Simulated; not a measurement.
# Cs2BiAgCl6, PBE: a self-consistent calculation at fixed positions

Program: an electronic-structure code (development build), plane waves with its own PAW datasets. The cell is a known structure type with other elements put in, at an estimated volume. It was generated, and needn't be a real material.

## Input

Lengths are in Å, energies in eV and positions fractional. Keys for the starting density, mixing and convergence are left out.

```yaml
crystal:
  lattice:
    - [0.0, 5.239806, 5.239806]
    - [5.239806, 0.0, 5.239806]
    - [5.239806, 5.239806, 0.0]
  atoms:
    - { symbol: Cs, position: [0.25, 0.25, 0.25] }
    - { symbol: Cs, position: [0.75, 0.75, 0.75] }
    - { symbol: Bi, position: [0.0, 0.0, 0.0] }
    - { symbol: Ag, position: [0.5, 0.5, 0.5] }
    - { symbol: Cl, position: [0.76021, 0.23979, 0.23979] }
    - { symbol: Cl, position: [0.23979, 0.76021, 0.23979] }
    - { symbol: Cl, position: [0.23979, 0.76021, 0.76021] }
    - { symbol: Cl, position: [0.76021, 0.23979, 0.76021] }
    - { symbol: Cl, position: [0.23979, 0.23979, 0.76021] }
    - { symbol: Cl, position: [0.76021, 0.76021, 0.23979] }
kpoints:
  mp_grid: { grid: [3, 3, 3], shift: [0.0, 0.0, 0.0] }
magnetization:
  spin_polarized: false
scf:
  occupations: { method: fermi_dirac }
  lower_state_search: "off"
hamiltonian:
  pseudopotentials: { kind: paw }
  xc: pbe
basis:
  ecutwfc: 420
```

## Result

- Free energy: -37817.8436 eV per cell, -3781.7844 eV per atom (its zero depends on the PAW datasets)
- Energy extrapolated to zero smearing: -37817.8436 eV per cell
- Valence electrons: 94
- k-points at the start of the run: 4
- Spin: not polarised

Electrons near each atom are the smooth valence density's integral over a sphere (radii in Å: Cs 1.40, Bi 1.40, Ag 1.40, Cl 1.28). The spheres may overlap, only waves up to 11 Å⁻¹ are summed, and the values aren't ionic charges.

| Atom | Electrons |
|---|---|
| Cs 1 | 6.68 |
| Cs 2 | 6.68 |
| Bi 3 | 12.91 |
| Ag 4 | 17.88 |
| Cl 5 | 6.27 |
| Cl 6 | 6.27 |
| Cl 7 | 6.27 |
| Cl 8 | 6.27 |
| Cl 9 | 6.27 |
| Cl 10 | 6.27 |

Long-wave Fourier components of the smooth valence density, as its integral over the cell times exp(-iG·r), in electrons:

| h k l | d, Å | Re | Im |
|---|---|---|---|
| 0 0 1 | 6.050 | -2.34 | 0.00 |
| 0 1 0 | 6.050 | -2.34 | 0.00 |
| 1 0 0 | 6.050 | -2.34 | 0.00 |
| 1 1 1 | 6.050 | -2.34 | 0.00 |
| 0 1 1 | 5.240 | 27.4 | 0.00 |
| 1 0 1 | 5.240 | 27.4 | 0.00 |
| 1 1 0 | 5.240 | 27.4 | 0.00 |
| 1 2 1 | 3.705 | 23.4 | 0.00 |
| 2 1 1 | 3.705 | 23.4 | 0.00 |
| 0 1 -1 | 3.705 | 23.4 | 0.00 |
| 1 0 -1 | 3.705 | 23.4 | 0.00 |
| 1 1 2 | 3.705 | 23.4 | 0.00 |
| 1 -1 0 | 3.705 | 23.4 | 0.00 |
| 0 1 2 | 3.160 | -5.35 | 0.00 |

This state isn't known to be the ground state.
